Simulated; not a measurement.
# Tl8In4K2, a composed functional: a self-consistent calculation at fixed positions

Program: an electronic-structure code (development build), plane waves with its own PAW datasets. The cell is a known structure type with other elements put in, then strained and with its atoms displaced. It was generated, and needn't be a real material.

## Input

Lengths are in Å, energies in eV and positions fractional. Keys for the starting density, mixing and convergence are left out.

```yaml
crystal:
  lattice:
    - [-4.644337, 4.823045, 4.494224]
    - [4.628517, -4.707288, 4.357943]
    - [4.5686, 4.63155, -4.374329]
  atoms:
    - { symbol: Tl, position: [0.972568, 0.481126, 0.796223] }
    - { symbol: Tl, position: [0.491608, 0.681508, 0.494218] }
    - { symbol: Tl, position: [0.675752, 0.182908, 0.196532] }
    - { symbol: Tl, position: [0.17657, 0.978637, 0.486862] }
    - { symbol: Tl, position: [0.505347, 0.304956, 0.498707] }
    - { symbol: Tl, position: [0.027177, 0.517666, 0.182532] }
    - { symbol: Tl, position: [0.808669, 0.009613, 0.501315] }
    - { symbol: Tl, position: [0.305742, 0.809682, 0.783556] }
    - { symbol: In, position: [0.63592, 0.127997, 0.783461] }
    - { symbol: In, position: [0.14608, 0.341184, 0.502542] }
    - { symbol: In, position: [0.33744, 0.858411, 0.183829] }
    - { symbol: In, position: [0.863712, 0.66084, 0.510443] }
    - { symbol: K, position: [0.259443, 0.253475, 0.994673] }
    - { symbol: K, position: [0.751252, 0.762052, 0.002515] }
kpoints:
  mp_grid: { grid: [3, 3, 3], shift: [0.0, 0.5, 0.0] }
magnetization:
  spin_polarized: false
scf:
  occupations: { method: fermi_dirac }
  lower_state_search: "off"
hamiltonian:
  pseudopotentials: { kind: paw }
  xc:
    exchange: { pbe: { weight: 1.0, kappa: 0.612, mu: 0.2217 } }
    correlation: lyp
basis:
  ecutwfc: 420
```

## Result

- Free energy: -116824.7576 eV per cell, -8344.6255 eV per atom (its zero depends on the PAW datasets)
- Energy extrapolated to zero smearing: -116824.6462 eV per cell
- Valence electrons: 174
- k-points at the start of the run: 14
- Spin: not polarised

Electrons near each atom are the smooth valence density's integral over a sphere (radii in Å: Tl 1.40, In 1.40, K 1.40). The spheres may overlap, only waves up to 11 Å⁻¹ are summed, and the values aren't ionic charges.

| Atom | Electrons |
|---|---|
| Tl 1 | 11.46 |
| Tl 2 | 11.44 |
| Tl 3 | 11.42 |
| Tl 4 | 11.47 |
| Tl 5 | 11.45 |
| Tl 6 | 11.43 |
| Tl 7 | 11.46 |
| Tl 8 | 11.46 |
| In 9 | 11.55 |
| In 10 | 11.52 |
| In 11 | 11.57 |
| In 12 | 11.53 |
| K 13 | 7.84 |
| K 14 | 7.84 |

Long-wave Fourier components of the smooth valence density, as its integral over the cell times exp(-iG·r), in electrons:

| h k l | d, Å | Re | Im |
|---|---|---|---|
| 1 -1 0 | 6.645 | -30.6 | -1.77 |
| 1 0 0 | 6.545 | 0.41 | -1.84 |
| 0 0 1 | 6.538 | -31.4 | 1.33 |
| 1 0 -1 | 6.387 | 1.96 | -1.35 |
| 0 1 -1 | 6.379 | -0.96 | 1.06 |
| 0 1 0 | 6.366 | 3.46 | 1.26 |
| 1 -1 1 | 4.726 | -25.1 | -1.60 |
| 1 -1 -1 | 4.598 | -23.0 | 1.44 |
| 1 1 -1 | 4.425 | -11.1 | 1.63 |
| 2 -1 0 | 3.854 | -2.45 | 0.34 |
| 1 0 1 | 3.808 | -2.68 | -0.62 |
| 2 -1 -1 | 3.787 | -4.02 | 1.17 |
| 1 -2 1 | 3.781 | -1.72 | -0.41 |
| 0 1 -2 | 3.746 | -2.95 | -0.29 |

This state isn't known to be the ground state.
